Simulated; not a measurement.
# Ga2N2, PBE: a self-consistent calculation at fixed positions

Program: an electronic-structure code (development build), plane waves with its own PAW datasets. The cell matches entry 9008868 of the Crystallography Open Database, at 0.994 times its volume per atom.

## Input

Lengths are in Å, energies in eV and positions fractional. Keys for the starting density, mixing and convergence are left out.

```yaml
crystal:
  lattice:
    - [1.587008, 2.748777, 0.0]
    - [-1.587008, 2.748777, 0.0]
    - [0.0, 0.0, 5.156278]
  atoms:
    - { symbol: Ga, position: [0.33333, 0.33334, 0.0] }
    - { symbol: Ga, position: [0.66666, 0.66667, 0.5] }
    - { symbol: "N", position: [0.33333, 0.33334, 0.385] }
    - { symbol: "N", position: [0.66666, 0.66667, 0.885] }
kpoints:
  mp_grid: { grid: [7, 7, 4], shift: [0.0, 0.0, 0.0] }
magnetization:
  spin_polarized: false
scf:
  occupations: { method: fermi_dirac }
  lower_state_search: "off"
hamiltonian:
  pseudopotentials: { kind: paw }
  xc: pbe
basis:
  ecutwfc: 420
```

## Result

- Free energy: -8335.7648 eV per cell, -2083.9412 eV per atom (its zero depends on the PAW datasets)
- Energy extrapolated to zero smearing: -8335.7648 eV per cell
- Valence electrons: 36
- k-points at the start of the run: 24
- Spin: not polarised

Electrons near each atom are the smooth valence density's integral over a sphere (radii in Å: Ga 1.40, N 1.02). The spheres may overlap, only waves up to 11 Å⁻¹ are summed, and the values aren't ionic charges.

| Atom | Electrons |
|---|---|
| Ga 1 | 13.05 |
| Ga 2 | 13.05 |
| N 3 | 5.03 |
| N 4 | 5.03 |

Long-wave Fourier components of the smooth valence density, as its integral over the cell times exp(-iG·r), in electrons:

| h k l | d, Å | Re | Im |
|---|---|---|---|
| 1 1 0 | 2.749 | -11.9 | 0.00 |
| 0 1 0 | 2.749 | -11.9 | 0.00 |
| 1 0 0 | 2.749 | -11.9 | 0.00 |
| 0 0 2 | 2.578 | 17.4 | 6.07 |
| 1 1 1 | 2.426 | 3.25 | 10.2 |
| 1 1 -1 | 2.426 | -3.25 | 10.2 |
| 0 1 1 | 2.426 | -3.25 | -10.2 |
| 0 1 -1 | 2.426 | 3.25 | -10.2 |
| 1 0 1 | 2.426 | -3.25 | -10.2 |
| 1 0 -1 | 2.426 | 3.25 | -10.2 |
| 0 1 2 | 1.881 | -6.91 | -1.80 |
| 0 1 -2 | 1.881 | -6.91 | 1.80 |
| 1 0 2 | 1.881 | -6.91 | -1.80 |
| 1 0 -2 | 1.881 | -6.91 | 1.80 |

This state isn't known to be the ground state.
